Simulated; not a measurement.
# SeRb2Br6, a composed functional: a self-consistent calculation at fixed positions

Program: an electronic-structure code (development build), plane waves with its own PAW datasets. The cell is a known structure type with other elements put in, at an estimated volume. It was generated, and needn't be a real material.

## Input

Lengths are in Å, energies in eV and positions fractional. Keys for the starting density, mixing and convergence are left out.

```yaml
crystal:
  lattice:
    - [0.0, 5.330212, 5.330212]
    - [5.330212, 0.0, 5.330212]
    - [5.330212, 5.330212, 0.0]
  atoms:
    - { symbol: Se, position: [0.0, 0.0, 0.0] }
    - { symbol: Rb, position: [0.25, 0.25, 0.25] }
    - { symbol: Rb, position: [0.75, 0.75, 0.75] }
    - { symbol: Br, position: [0.765, 0.235, 0.235] }
    - { symbol: Br, position: [0.235, 0.765, 0.235] }
    - { symbol: Br, position: [0.235, 0.765, 0.765] }
    - { symbol: Br, position: [0.765, 0.235, 0.765] }
    - { symbol: Br, position: [0.235, 0.235, 0.765] }
    - { symbol: Br, position: [0.765, 0.765, 0.235] }
kpoints:
  mp_grid: { grid: [3, 3, 3], shift: [0.0, 0.0, 0.0] }
magnetization:
  spin_polarized: false
scf:
  occupations: { method: gaussian, width: 0.2957 }
  lower_state_search: "off"
hamiltonian:
  pseudopotentials: { kind: paw }
  xc: { exchange: r2scan, correlation: pbe }
basis:
  ecutwfc: 500
```

## Result

- Free energy: -28796.7432 eV per cell, -3199.6381 eV per atom (its zero depends on the PAW datasets)
- Energy extrapolated to zero smearing: -28796.7432 eV per cell
- Valence electrons: 76
- k-points at the start of the run: 4
- Spin: not polarised

Electrons near each atom are the smooth valence density's integral over a sphere (radii in Å: Se 1.40, Rb 1.40, Br 1.40). The spheres may overlap, only waves up to 11 Å⁻¹ are summed, and the values aren't ionic charges.

| Atom | Electrons |
|---|---|
| Se 1 | 14.91 |
| Rb 2 | 7.45 |
| Rb 3 | 7.45 |
| Br 4 | 6.12 |
| Br 5 | 6.12 |
| Br 6 | 6.12 |
| Br 7 | 6.12 |
| Br 8 | 6.12 |
| Br 9 | 6.12 |

Long-wave Fourier components of the smooth valence density, as its integral over the cell times exp(-iG·r), in electrons:

| h k l | d, Å | Re | Im |
|---|---|---|---|
| 0 0 1 | 6.155 | 17.4 | 0.00 |
| 0 1 0 | 6.155 | 17.4 | 0.00 |
| 1 0 0 | 6.155 | 17.4 | 0.00 |
| 1 1 1 | 6.155 | 17.4 | 0.00 |
| 0 1 1 | 5.330 | 11.1 | 0.00 |
| 1 0 1 | 5.330 | 11.1 | 0.00 |
| 1 1 0 | 5.330 | 11.1 | 0.00 |
| 0 1 -1 | 3.769 | 14.7 | 0.00 |
| 1 0 -1 | 3.769 | 14.7 | 0.00 |
| 1 1 2 | 3.769 | 14.7 | 0.00 |
| 1 -1 0 | 3.769 | 14.7 | 0.00 |
| 1 2 1 | 3.769 | 14.7 | 0.00 |
| 2 1 1 | 3.769 | 14.7 | 0.00 |
| 0 1 2 | 3.214 | 10.5 | 0.00 |

This state isn't known to be the ground state.
